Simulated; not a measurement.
# S, a composed functional: a self-consistent calculation at fixed positions

Program: an electronic-structure code (development build), plane waves with its own PAW datasets. The system is an isolated atom, molecule or cluster in a periodic box.

## Input

Lengths are in Å, energies in eV and positions fractional. Keys for the starting density, mixing and convergence are left out.

```yaml
crystal:
  lattice:
    - [8.9531, 0.0, 0.0]
    - [0.0, 11.685264, 0.0]
    - [0.0, 0.0, 9.231767]
  atoms:
    - { symbol: S, position: [0.738925, 0.951177, 0.986375] }
kpoints:
  mp_grid: { grid: [1, 1, 1], shift: [0.0, 0.0, 0.0] }
magnetization:
  spin_polarized: false
scf:
  occupations: { method: methfessel_paxton, width: 0.0127 }
  lower_state_search: "off"
hamiltonian:
  pseudopotentials: { kind: paw }
  xc:
    exchange: { pbe: { weight: 1.0, kappa: 1.212, mu: 0.2263 } }
    correlation: pbe
basis:
  ecutwfc: 420
```

## Result

- Free energy: -902.0634 eV per cell, -902.0634 eV per atom (its zero depends on the PAW datasets)
- Energy extrapolated to zero smearing: -902.0611 eV per cell
- Valence electrons: 6
- k-points at the start of the run: 1
- Spin: not polarised

Electrons near each atom are the smooth valence density's integral over a sphere (radii in Å: S 1.32). The spheres may overlap, only waves up to 11 Å⁻¹ are summed, and the values aren't ionic charges.

| Atom | Electrons |
|---|---|
| S 1 | 4.70 |

Long-wave Fourier components of the smooth valence density, as its integral over the cell times exp(-iG·r), in electrons:

| h k l | d, Å | Re | Im |
|---|---|---|---|
| 0 1 0 | 11.685 | 5.38 | 1.70 |
| 0 0 1 | 9.232 | 5.42 | 0.47 |
| 1 0 0 | 8.953 | -0.38 | 5.40 |
| 0 1 1 | 7.244 | 4.73 | 1.96 |
| 0 1 -1 | 7.244 | 5.00 | 1.12 |
| 1 1 0 | 7.107 | -1.87 | 4.74 |
| 1 -1 0 | 7.107 | 1.20 | 4.95 |
| 1 0 1 | 6.427 | -0.76 | 4.85 |
| 1 0 -1 | 6.427 | 0.08 | 4.91 |
| 0 2 0 | 5.843 | 3.86 | 2.71 |
| 1 1 1 | 5.631 | -2.06 | 4.15 |
| 1 1 -1 | 5.631 | -1.33 | 4.44 |
| 1 -1 1 | 5.631 | 0.70 | 4.58 |
| 1 -1 -1 | 5.631 | 1.47 | 4.39 |

This state isn't known to be the ground state.
